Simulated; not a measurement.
# F6Na, PBE: a self-consistent calculation at fixed positions

Program: an electronic-structure code (development build), plane waves with its own PAW datasets. The system is an isolated atom, molecule or cluster in a periodic box.

## Input

Lengths are in Å, energies in eV and positions fractional. Keys for the starting density, mixing and convergence are left out.

```yaml
crystal:
  lattice:
    - [10.49384, 0.0, 0.0]
    - [0.0, 11.82257, 0.0]
    - [0.0, 0.0, 11.233402]
  atoms:
    - { symbol: F, position: [0.437015457, 0.32206328, 0.569008514] }
    - { symbol: F, position: [0.365904489, 0.59792716, 0.63363591] }
    - { symbol: F, position: [0.362842961, 0.506861866, 0.33895483] }
    - { symbol: F, position: [0.637157039, 0.503768728, 0.66104517] }
    - { symbol: F, position: [0.619411188, 0.411075766, 0.36679079] }
    - { symbol: Na, position: [0.49434538, 0.499208618, 0.491566145] }
    - { symbol: F, position: [0.550304333, 0.67793672, 0.425592165] }
kpoints:
  mp_grid: { grid: [1, 1, 1], shift: [0.0, 0.0, 0.0] }
magnetization:
  spin_polarized: true
scf:
  occupations: { method: fermi_dirac }
hamiltonian:
  pseudopotentials: { kind: paw }
  xc: pbe
basis:
  ecutwfc: 420
```

## Result

- Free energy: -6320.1823 eV per cell, -902.8832 eV per atom (its zero depends on the PAW datasets)
- Energy extrapolated to zero smearing: -6319.9988 eV per cell
- Valence electrons: 51
- k-points at the start of the run: 1
- Spin: collinear
- Total spin moment of the cell: about 5.0 μB

Electrons near each atom are the smooth valence density's integral over a sphere (radii in Å: F 0.96, Na 1.40). The spheres may overlap, only waves up to 11 Å⁻¹ are summed, and the values aren't ionic charges. The spin moments are the program's own, from other spheres that don't overlap.

| Atom | Electrons | Spin moment, μB |
|---|---|---|
| F 1 | 6.31 | 0.81 |
| F 2 | 6.31 | 0.81 |
| F 3 | 6.34 | 0.76 |
| F 4 | 6.31 | 0.83 |
| F 5 | 6.34 | 0.75 |
| Na 6 | 8.41 | 0.00 |
| F 7 | 6.32 | 0.80 |

Long-wave Fourier components of the smooth valence density, as its integral over the cell times exp(-iG·r), in electrons:

| h k l | d, Å | Re | Im |
|---|---|---|---|
| 0 1 0 | 11.823 | -39.9 | 0.75 |
| 0 0 1 | 11.233 | -37.4 | -0.70 |
| 1 0 0 | 10.494 | -39.9 | -1.26 |
| 0 1 1 | 8.143 | 28.1 | 0.41 |
| 0 1 -1 | 8.143 | 28.4 | -1.04 |
| 1 1 0 | 7.848 | 31.6 | 0.33 |
| 1 -1 0 | 7.848 | 29.1 | 1.11 |
| 1 0 1 | 7.668 | 31.0 | 2.14 |
| 1 0 -1 | 7.668 | 30.0 | 0.00 |
| 1 1 1 | 6.434 | -21.7 | -1.50 |
| 1 1 -1 | 6.434 | -23.1 | 0.53 |
| 1 -1 1 | 6.434 | -19.8 | -1.65 |
| 1 -1 -1 | 6.434 | -25.7 | 0.09 |
| 0 2 0 | 5.911 | 18.0 | -1.09 |

This state isn't known to be the ground state.
